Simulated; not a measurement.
# P12Sr3, a composed functional: a self-consistent calculation at fixed positions

Program: an electronic-structure code (development build), plane waves with its own PAW datasets. The cell is a known structure type with other elements put in, at an estimated volume. It was generated, and needn't be a real material.

## Input

Lengths are in Å, energies in eV and positions fractional. Keys for the starting density, mixing and convergence are left out.

```yaml
crystal:
  lattice:
    - [7.967265, 0.0, 0.0]
    - [-2.723058, 7.064312, 0.0]
    - [-0.030506, -0.985275, 4.89572]
  atoms:
    - { symbol: P, position: [0.1249, 0.2961, 0.7952] }
    - { symbol: P, position: [0.8751, 0.7039, 0.2048] }
    - { symbol: P, position: [0.7685, 0.8321, 0.6086] }
    - { symbol: P, position: [0.2315, 0.1679, 0.3914] }
    - { symbol: Sr, position: [0.3286, 0.62065, 0.05828] }
    - { symbol: Sr, position: [0.6714, 0.37935, 0.94172] }
    - { symbol: P, position: [0.5489, 0.5729, 0.7271] }
    - { symbol: P, position: [0.4511, 0.4271, 0.2729] }
    - { symbol: Sr, position: [0.0, 0.0, 0.0] }
    - { symbol: P, position: [0.563, 0.9144, 0.3405] }
    - { symbol: P, position: [0.437, 0.0856, 0.6595] }
    - { symbol: P, position: [0.099, 0.6317, 0.4021] }
    - { symbol: P, position: [0.901, 0.3683, 0.5979] }
    - { symbol: P, position: [0.2148, 0.8378, 0.822] }
    - { symbol: P, position: [0.7852, 0.1622, 0.178] }
kpoints:
  mp_grid: { grid: [3, 3, 4], shift: [0.0, 0.0, 0.0] }
magnetization:
  spin_polarized: false
scf:
  occupations: { method: tetrahedron }
  lower_state_search: "off"
hamiltonian:
  pseudopotentials: { kind: paw }
  xc: { exchange: slater, correlation: lyp }
basis:
  ecutwfc: 420
```

## Result

- Free energy: -18733.0563 eV per cell, -1248.8704 eV per atom (its zero depends on the PAW datasets)
- Valence electrons: 90
- k-points at the start of the run: 19
- Spin: not polarised

Electrons near each atom are the smooth valence density's integral over a sphere (radii in Å: P 1.39, Sr 1.40). The spheres may overlap, only waves up to 11 Å⁻¹ are summed, and the values aren't ionic charges.

| Atom | Electrons |
|---|---|
| P 1 | 4.67 |
| P 2 | 4.67 |
| P 3 | 4.57 |
| P 4 | 4.57 |
| Sr 5 | 8.82 |
| Sr 6 | 8.82 |
| P 7 | 4.76 |
| P 8 | 4.76 |
| Sr 9 | 8.81 |
| P 10 | 4.56 |
| P 11 | 4.56 |
| P 12 | 4.57 |
| P 13 | 4.57 |
| P 14 | 4.62 |
| P 15 | 4.62 |

Long-wave Fourier components of the smooth valence density, as its integral over the cell times exp(-iG·r), in electrons:

| h k l | d, Å | Re | Im |
|---|---|---|---|
| 1 0 0 | 7.412 | 0.27 | 0.00 |
| 0 1 0 | 6.926 | -3.74 | 0.00 |
| 1 -1 0 | 6.355 | 4.75 | 0.00 |
| 0 0 1 | 4.896 | 10.4 | 0.00 |
| 0 1 -1 | 4.431 | -5.90 | 0.00 |
| 1 1 0 | 4.329 | 12.8 | 0.00 |
| 1 0 -1 | 4.240 | 2.20 | 0.00 |
| 1 -1 1 | 4.112 | 7.77 | 0.00 |
| 1 0 1 | 3.946 | 1.16 | 0.00 |
| 2 -1 0 | 3.920 | 8.47 | 0.00 |
| 2 0 0 | 3.706 | -0.75 | 0.00 |
| 1 -2 0 | 3.701 | 7.84 | 0.00 |
| 1 -1 -1 | 3.680 | -0.28 | 0.00 |
| 0 1 1 | 3.671 | 0.87 | 0.00 |

This state isn't known to be the ground state.
